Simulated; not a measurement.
# V2F4, r2SCAN: a self-consistent calculation at fixed positions

Program: an electronic-structure code (development build), plane waves with its own PAW datasets. The cell is a known structure type with other elements put in, at an estimated volume. It was generated, and needn't be a real material.

## Input

Lengths are in Å, energies in eV and positions fractional. Keys for the starting density, mixing and convergence are left out.

```yaml
crystal:
  lattice:
    - [4.99434803, 0.0, 0.0]
    - [0.0, 4.99434803, 0.0]
    - [0.0, 0.0, 3.28304305]
  atoms:
    - { symbol: V, position: [0.0, 0.0, 0.0], spin: 3.0 }
    - { symbol: V, position: [0.5, 0.5, 0.5], spin: 3.0 }
    - { symbol: F, position: [0.304, 0.304, 0.0] }
    - { symbol: F, position: [0.696, 0.696, 0.0] }
    - { symbol: F, position: [0.804, 0.196, 0.5] }
    - { symbol: F, position: [0.196, 0.804, 0.5] }
kpoints:
  mp_grid: { grid: [4, 4, 6], shift: [0.0, 0.0, 0.5] }
magnetization:
  spin_polarized: true
scf:
  occupations: { method: fermi_dirac }
hamiltonian:
  pseudopotentials: { kind: paw }
  xc: r2scan
basis:
  ecutwfc: 500
```

## Result

- Free energy: -9079.5679 eV per cell, -1513.2613 eV per atom (its zero depends on the PAW datasets)
- Energy extrapolated to zero smearing: -9079.5679 eV per cell
- Valence electrons: 54
- k-points at the start of the run: 18
- Spin: collinear
- Total spin moment of the cell: about 6.0 μB

Electrons near each atom are the smooth valence density's integral over a sphere (radii in Å: V 1.40, F 0.96). The spheres may overlap, only waves up to 11 Å⁻¹ are summed, and the values aren't ionic charges. The spin moments are the program's own, from other spheres that don't overlap.

| Atom | Electrons | Spin moment, μB |
|---|---|---|
| V 1 | 11.95 | 2.35 |
| V 2 | 11.95 | 2.35 |
| F 3 | 6.75 | 0.03 |
| F 4 | 6.75 | 0.03 |
| F 5 | 6.75 | 0.03 |
| F 6 | 6.75 | 0.03 |

Long-wave Fourier components of the smooth valence density, as its integral over the cell times exp(-iG·r), in electrons:

| h k l | d, Å | Re | Im |
|---|---|---|---|
| 1 1 0 | 3.531 | 21.0 | 0.00 |
| 1 -1 0 | 3.531 | 21.0 | 0.00 |
| 0 1 1 | 2.743 | 8.78 | 0.00 |
| 0 1 -1 | 2.743 | 8.78 | 0.00 |
| 1 0 1 | 2.743 | 8.78 | 0.00 |
| 1 0 -1 | 2.743 | 8.78 | 0.00 |
| 0 2 0 | 2.497 | -0.58 | 0.00 |
| 2 0 0 | 2.497 | -0.58 | 0.00 |
| 1 1 1 | 2.405 | -16.9 | 0.00 |
| 1 1 -1 | 2.405 | -16.9 | 0.00 |
| 1 -1 1 | 2.405 | 16.9 | 0.00 |
| 1 -1 -1 | 2.405 | 16.9 | 0.00 |
| 1 2 0 | 2.233 | 10.6 | 0.00 |
| 1 -2 0 | 2.233 | -10.6 | 0.00 |

This state isn't known to be the ground state.
